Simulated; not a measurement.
# Ba2BiSiH6, BLYP: a self-consistent calculation at fixed positions

Program: an electronic-structure code (development build), plane waves with its own PAW datasets. The cell is a known structure type with other elements put in, at an estimated volume. It was generated, and needn't be a real material.

## Input

Lengths are in Å, energies in eV and positions fractional. Keys for the starting density, mixing and convergence are left out.

```yaml
crystal:
  lattice:
    - [0.0, 4.112446, 4.112446]
    - [4.112446, 0.0, 4.112446]
    - [4.112446, 4.112446, 0.0]
  atoms:
    - { symbol: Ba, position: [0.25, 0.25, 0.25] }
    - { symbol: Ba, position: [0.75, 0.75, 0.75] }
    - { symbol: Bi, position: [0.0, 0.0, 0.0] }
    - { symbol: Si, position: [0.5, 0.5, 0.5] }
    - { symbol: H, position: [0.754, 0.246, 0.246] }
    - { symbol: H, position: [0.246, 0.754, 0.246] }
    - { symbol: H, position: [0.246, 0.754, 0.754] }
    - { symbol: H, position: [0.754, 0.246, 0.754] }
    - { symbol: H, position: [0.246, 0.246, 0.754] }
    - { symbol: H, position: [0.754, 0.754, 0.246] }
kpoints:
  mp_grid: { grid: [4, 4, 4], shift: [0.0, 0.0, 0.0] }
magnetization:
  spin_polarized: false
scf:
  occupations: { method: fermi_dirac }
  lower_state_search: "off"
hamiltonian:
  pseudopotentials: { kind: paw }
  xc: blyp
basis:
  ecutwfc: 420
```

## Result

- Free energy: -25093.7158 eV per cell, -2509.3716 eV per atom (its zero depends on the PAW datasets)
- Energy extrapolated to zero smearing: -25093.6552 eV per cell
- Valence electrons: 45
- k-points at the start of the run: 8
- Spin: not polarised

Electrons near each atom are the smooth valence density's integral over a sphere (radii in Å: Ba 1.40, Bi 1.40, Si 1.40, H 0.66). The spheres may overlap, only waves up to 11 Å⁻¹ are summed, and the values aren't ionic charges.

| Atom | Electrons |
|---|---|
| Ba 1 | 7.42 |
| Ba 2 | 7.42 |
| Bi 3 | 13.19 |
| Si 4 | 3.16 |
| H 5 | 0.65 |
| H 6 | 0.65 |
| H 7 | 0.65 |
| H 8 | 0.65 |
| H 9 | 0.65 |
| H 10 | 0.65 |

Long-wave Fourier components of the smooth valence density, as its integral over the cell times exp(-iG·r), in electrons:

| h k l | d, Å | Re | Im |
|---|---|---|---|
| 0 0 1 | 4.749 | 8.93 | 0.00 |
| 0 1 0 | 4.749 | 8.93 | 0.00 |
| 1 0 0 | 4.749 | 8.93 | 0.00 |
| 1 1 1 | 4.749 | 8.93 | 0.00 |
| 0 1 1 | 4.112 | 3.52 | 0.00 |
| 1 0 1 | 4.112 | 3.52 | 0.00 |
| 1 1 0 | 4.112 | 3.52 | 0.00 |
| 0 1 -1 | 2.908 | 13.7 | 0.00 |
| 1 0 -1 | 2.908 | 13.7 | 0.00 |
| 1 1 2 | 2.908 | 13.7 | 0.00 |
| 1 2 1 | 2.908 | 13.7 | 0.00 |
| 1 -1 0 | 2.908 | 13.7 | 0.00 |
| 2 1 1 | 2.908 | 13.7 | 0.00 |
| 0 1 2 | 2.480 | 5.75 | 0.00 |

This state isn't known to be the ground state.
